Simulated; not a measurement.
# Sm2Cu2Ga6, PBE: a self-consistent calculation at fixed positions

Program: an electronic-structure code (development build), plane waves with its own PAW datasets. The cell is strained, with displaced atoms. It was generated, and needn't be a real material.

## Input

Lengths are in Å, energies in eV and positions fractional. Keys for the starting density, mixing and convergence are left out.

```yaml
crystal:
  lattice:
    - [0.056947, 8.429553, 0.128829]
    - [4.168299, 0.028473, 0.078988]
    - [1.997778, 2.039579, -5.308561]
  atoms:
    - { symbol: Sm, position: [0.054752, 0.013387, 0.740001] }
    - { symbol: Sm, position: [0.581725, 0.210787, 0.648748] }
    - { symbol: Cu, position: [0.242343, 0.435763, 0.961738] }
    - { symbol: Cu, position: [0.766711, 0.489378, 0.970127] }
    - { symbol: Ga, position: [0.438321, 0.456847, 0.132282] }
    - { symbol: Ga, position: [0.946255, 0.381377, 0.182588] }
    - { symbol: Ga, position: [0.199608, 0.866312, 0.240908] }
    - { symbol: Ga, position: [0.697826, 0.848718, 0.321862] }
    - { symbol: Ga, position: [0.380432, 0.707093, 0.495858] }
    - { symbol: Ga, position: [0.902924, 0.741911, 0.464095] }
kpoints:
  mp_grid: { grid: [3, 5, 4], shift: [0.0, 0.5, 0.5] }
magnetization:
  spin_polarized: false
scf:
  occupations: { method: fermi_dirac }
  lower_state_search: "off"
hamiltonian:
  pseudopotentials: { kind: paw }
  xc: pbe
basis:
  ecutwfc: 420
```

## Result

- Free energy: -52430.2001 eV per cell, -5243.0200 eV per atom (its zero depends on the PAW datasets)
- Energy extrapolated to zero smearing: -52429.3968 eV per cell
- Valence electrons: 148
- k-points at the start of the run: 30
- Spin: not polarised

Electrons near each atom are the smooth valence density's integral over a sphere (radii in Å: Sm 1.40, Cu 1.40, Ga 1.40). The spheres may overlap, only waves up to 11 Å⁻¹ are summed, and the values aren't ionic charges.

| Atom | Electrons |
|---|---|
| Sm 1 | 13.69 |
| Sm 2 | 13.80 |
| Cu 3 | 18.81 |
| Cu 4 | 18.57 |
| Ga 5 | 12.12 |
| Ga 6 | 12.36 |
| Ga 7 | 12.26 |
| Ga 8 | 12.41 |
| Ga 9 | 12.27 |
| Ga 10 | 12.52 |

Long-wave Fourier components of the smooth valence density, as its integral over the cell times exp(-iG·r), in electrons:

| h k l | d, Å | Re | Im |
|---|---|---|---|
| 1 0 0 | 7.927 | 4.94 | 0.19 |
| 1 0 1 | 5.380 | 7.42 | -9.13 |
| 0 0 1 | 5.376 | 11.0 | -12.8 |
| 2 0 0 | 3.963 | -14.7 | 7.00 |
| 0 1 0 | 3.934 | -25.6 | 7.90 |
| 2 0 1 | 3.883 | -11.9 | 5.92 |
| 1 0 -1 | 3.878 | 5.28 | -6.94 |
| 0 1 1 | 3.837 | -20.8 | -20.5 |
| 1 -1 0 | 3.674 | 7.96 | -5.96 |
| 1 1 1 | 3.668 | -11.5 | -2.00 |
| 1 1 0 | 3.391 | 9.11 | 2.66 |
| 1 -1 -1 | 3.272 | -3.31 | -3.14 |
| 2 1 1 | 2.981 | 22.2 | 16.7 |
| 2 -1 0 | 2.944 | 25.1 | -16.4 |

This state isn't known to be the ground state.
